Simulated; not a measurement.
# Si2Ca2Mn2Ba2H2Cl2, a composed functional +U: a self-consistent calculation at fixed positions

Program: an electronic-structure code (development build), plane waves with its own PAW datasets. The cell is a stack of two films. It was generated, and needn't be a real material.

## Input

Lengths are in Å, energies in eV and positions fractional. Keys for the starting density, mixing and convergence are left out.

```yaml
crystal:
  lattice:
    - [7.064007, -0.00854, -0.060342]
    - [-0.005106, 4.306782, -0.001204]
    - [-0.081936, -0.002733, 9.6421]
  atoms:
    - { symbol: Si, position: [0.925068, 0.885434, 0.081455] }
    - { symbol: Si, position: [0.489928, 0.453339, 0.327489] }
    - { symbol: Ca, position: [0.391717, 0.903586, 0.087183] }
    - { symbol: Ca, position: [0.0892, 0.393776, 0.309901] }
    - { symbol: Mn, position: [0.230808, 0.919821, 0.312788], spin: 4.5 }
    - { symbol: Mn, position: [0.193288, 0.331737, 0.116719], spin: 4.5 }
    - { symbol: Ba, position: [0.579763, 0.901672, 0.590518] }
    - { symbol: Ba, position: [0.147385, 0.400019, 0.810328] }
    - { symbol: H, position: [0.409073, 0.984181, 0.86035] }
    - { symbol: H, position: [0.383634, 0.434422, 0.600598] }
    - { symbol: Cl, position: [0.035561, 0.976108, 0.608904] }
    - { symbol: Cl, position: [0.724865, 0.454533, 0.807425] }
kpoints:
  mp_grid: { grid: [3, 4, 2], shift: [0.5, 0.0, 0.0] }
magnetization:
  spin_polarized: true
scf:
  occupations: { method: fermi_dirac }
hamiltonian:
  pseudopotentials: { kind: paw }
  xc: { exchange: { pbe: 0.76, rpw86: 0.24 }, correlation: pbe }
  hubbard:
    projectors: all-electron-ortho-atomic
    sites: [{ species: Mn, l: d, u_eff: 5.96 }]
basis:
  ecutwfc: 420
```

## Result

- Free energy: -26848.0450 eV per cell, -2237.3371 eV per atom (its zero depends on the PAW datasets)
- Energy extrapolated to zero smearing: -26847.9932 eV per cell
- Valence electrons: 94
- k-points at the start of the run: 14
- Spin: collinear
- Total spin moment of the cell: about 6.8 μB

Electrons near each atom are the smooth valence density's integral over a sphere (radii in Å: Si 1.40, Ca 1.40, Mn 1.40, Ba 1.40, H 0.66, Cl 1.28). The spheres may overlap, only waves up to 11 Å⁻¹ are summed, and the values aren't ionic charges. The spin moments are the program's own, from other spheres that don't overlap.

| Atom | Electrons | Spin moment, μB |
|---|---|---|
| Si 1 | 2.88 | -0.20 |
| Si 2 | 3.04 | -0.27 |
| Ca 3 | 8.74 | 0.02 |
| Ca 4 | 9.24 | 0.04 |
| Mn 5 | 14.49 | 3.37 |
| Mn 6 | 14.82 | 3.05 |
| Ba 7 | 7.36 | 0.00 |
| Ba 8 | 7.41 | 0.01 |
| H 9 | 0.64 | 0.00 |
| H 10 | 0.63 | -0.03 |
| Cl 11 | 6.24 | 0.01 |
| Cl 12 | 6.22 | -0.01 |

Long-wave Fourier components of the smooth valence density, as its integral over the cell times exp(-iG·r), in electrons:

| h k l | d, Å | Re | Im |
|---|---|---|---|
| 0 0 1 | 9.641 | 4.08 | -16.6 |
| 1 0 0 | 7.063 | 8.01 | -34.6 |
| 1 0 -1 | 5.745 | 28.2 | -3.24 |
| 1 0 1 | 5.652 | -26.6 | -11.6 |
| 0 0 2 | 4.821 | -15.0 | -8.40 |
| 0 1 0 | 4.307 | 4.71 | -5.42 |
| 1 0 -2 | 4.014 | -5.57 | 5.32 |
| 1 0 2 | 3.950 | -10.5 | 11.9 |
| 0 1 -1 | 3.933 | -7.26 | -2.55 |
| 0 1 1 | 3.931 | -9.71 | -13.4 |
| 1 -1 0 | 3.681 | -0.63 | 5.61 |
| 1 1 0 | 3.673 | -13.8 | -15.7 |
| 2 0 0 | 3.532 | -12.0 | -17.9 |
| 1 -1 -1 | 3.449 | 0.21 | 2.18 |

This state isn't known to be the ground state.
